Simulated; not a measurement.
# Sb2Eu2Ag2, r2SCAN: a self-consistent calculation at fixed positions

Program: an electronic-structure code (development build), plane waves with its own PAW datasets. The cell is strained, with displaced atoms. It was generated, and needn't be a real material.

## Input

Lengths are in Å, energies in eV and positions fractional. Keys for the starting density, mixing and convergence are left out.

```yaml
crystal:
  lattice:
    - [2.290866, 3.908773, 0.076587]
    - [-2.430992, 3.989675, -0.072155]
    - [0.259102, 0.004456, 8.724633]
  atoms:
    - { symbol: Sb, position: [0.373708, 0.30908, 0.238115] }
    - { symbol: Sb, position: [0.666535, 0.668028, 0.721554] }
    - { symbol: Eu, position: [0.108832, 0.984441, 0.98087] }
    - { symbol: Eu, position: [0.972874, 0.977612, 0.472516] }
    - { symbol: Ag, position: [0.349128, 0.359902, 0.765238] }
    - { symbol: Ag, position: [0.619502, 0.672193, 0.289766] }
kpoints:
  mp_grid: { grid: [5, 5, 2], shift: [0.0, 0.0, 0.5] }
magnetization:
  spin_polarized: false
scf:
  occupations: { method: fermi_dirac }
  lower_state_search: standard
hamiltonian:
  pseudopotentials: { kind: paw }
  xc: r2scan
basis:
  ecutwfc: 500
```

## Result

- Free energy: -45755.2948 eV per cell, -7625.8825 eV per atom (its zero depends on the PAW datasets)
- Energy extrapolated to zero smearing: -45755.1268 eV per cell
- Valence electrons: 102
- k-points at the start of the run: 25
- Spin: not polarised

Electrons near each atom are the smooth valence density's integral over a sphere (radii in Å: Sb 1.40, Eu 1.40, Ag 1.40). The spheres may overlap, only waves up to 11 Å⁻¹ are summed, and the values aren't ionic charges.

| Atom | Electrons |
|---|---|
| Sb 1 | 13.32 |
| Sb 2 | 13.30 |
| Eu 3 | 14.70 |
| Eu 4 | 14.73 |
| Ag 5 | 18.24 |
| Ag 6 | 18.29 |

Long-wave Fourier components of the smooth valence density, as its integral over the cell times exp(-iG·r), in electrons:

| h k l | d, Å | Re | Im |
|---|---|---|---|
| 0 0 1 | 8.712 | -4.07 | -0.52 |
| 0 0 2 | 4.356 | -26.9 | 11.9 |
| 0 1 0 | 4.111 | -2.28 | 3.88 |
| 1 0 0 | 3.986 | -11.9 | -5.79 |
| 1 1 0 | 3.947 | 3.40 | -2.33 |
| 0 1 -1 | 3.794 | -3.24 | -2.64 |
| 1 0 1 | 3.700 | 5.92 | -11.6 |
| 0 1 1 | 3.645 | 6.38 | -11.4 |
| 1 1 1 | 3.599 | -7.65 | -4.13 |
| 1 1 -1 | 3.592 | 7.52 | -0.80 |
| 1 0 -1 | 3.554 | -6.08 | -17.4 |
| 0 1 -2 | 3.070 | 42.2 | -0.30 |
| 1 0 2 | 3.022 | 42.6 | -1.19 |
| 1 1 2 | 2.929 | 31.9 | 0.48 |

This state isn't known to be the ground state.
